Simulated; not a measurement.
# Si2ORb2Pb2, r2SCAN: a self-consistent calculation at fixed positions

Program: an electronic-structure code (development build), plane waves with its own PAW datasets. The cell is a known structure type with other elements put in, at an estimated volume. It was generated, and needn't be a real material.

## Input

Lengths are in Å, energies in eV and positions fractional. Keys for the starting density, mixing and convergence are left out.

```yaml
crystal:
  lattice:
    - [2.892977, 5.010779, 0.0]
    - [-2.892977, 5.010779, 0.0]
    - [0.0, 0.0, 7.800246]
  atoms:
    - { symbol: Si, position: [0.0, 0.0, 0.28] }
    - { symbol: Si, position: [0.0, 0.0, 0.72] }
    - { symbol: O, position: [0.0, 0.0, 0.5] }
    - { symbol: Rb, position: [0.3333, 0.3334, 0.5] }
    - { symbol: Rb, position: [0.6667, 0.6666, 0.5] }
    - { symbol: Pb, position: [0.3333, 0.3334, 0.0] }
    - { symbol: Pb, position: [0.6667, 0.6666, 0.0] }
kpoints:
  mp_grid: { grid: [4, 4, 3], shift: [0.0, 0.0, 0.5] }
magnetization:
  spin_polarized: false
scf:
  occupations: { method: fermi_dirac }
  lower_state_search: "off"
hamiltonian:
  pseudopotentials: { kind: paw }
  xc: r2scan
basis:
  ecutwfc: 500
```

## Result

- Free energy: -32242.3546 eV per cell, -4606.0507 eV per atom (its zero depends on the PAW datasets)
- Energy extrapolated to zero smearing: -32242.3048 eV per cell
- Valence electrons: 60
- k-points at the start of the run: 14
- Spin: not polarised

Electrons near each atom are the smooth valence density's integral over a sphere (radii in Å: Si 1.40, O 0.95, Rb 1.40, Pb 1.40). The spheres may overlap, only waves up to 11 Å⁻¹ are summed, and the values aren't ionic charges.

| Atom | Electrons |
|---|---|
| Si 1 | 3.52 |
| Si 2 | 3.52 |
| O 3 | 5.83 |
| Rb 4 | 7.48 |
| Rb 5 | 7.48 |
| Pb 6 | 11.88 |
| Pb 7 | 11.88 |

Long-wave Fourier components of the smooth valence density, as its integral over the cell times exp(-iG·r), in electrons:

| h k l | d, Å | Re | Im |
|---|---|---|---|
| 0 0 1 | 7.800 | 2.87 | 0.00 |
| 0 1 0 | 5.011 | -6.87 | 0.00 |
| 1 0 0 | 5.011 | -6.86 | 0.00 |
| 1 1 0 | 5.011 | -6.86 | 0.00 |
| 0 1 1 | 4.216 | -10.0 | 0.00 |
| 0 1 -1 | 4.216 | -10.0 | 0.00 |
| 1 0 1 | 4.216 | -10.0 | 0.00 |
| 1 0 -1 | 4.216 | -10.0 | 0.00 |
| 1 1 1 | 4.216 | -10.0 | 0.00 |
| 1 1 -1 | 4.216 | -10.0 | 0.00 |
| 0 0 2 | 3.900 | 30.7 | 0.00 |
| 0 1 2 | 3.078 | -9.48 | 0.00 |
| 0 1 -2 | 3.078 | -9.48 | 0.00 |
| 1 0 2 | 3.078 | -9.47 | 0.00 |

This state isn't known to be the ground state.
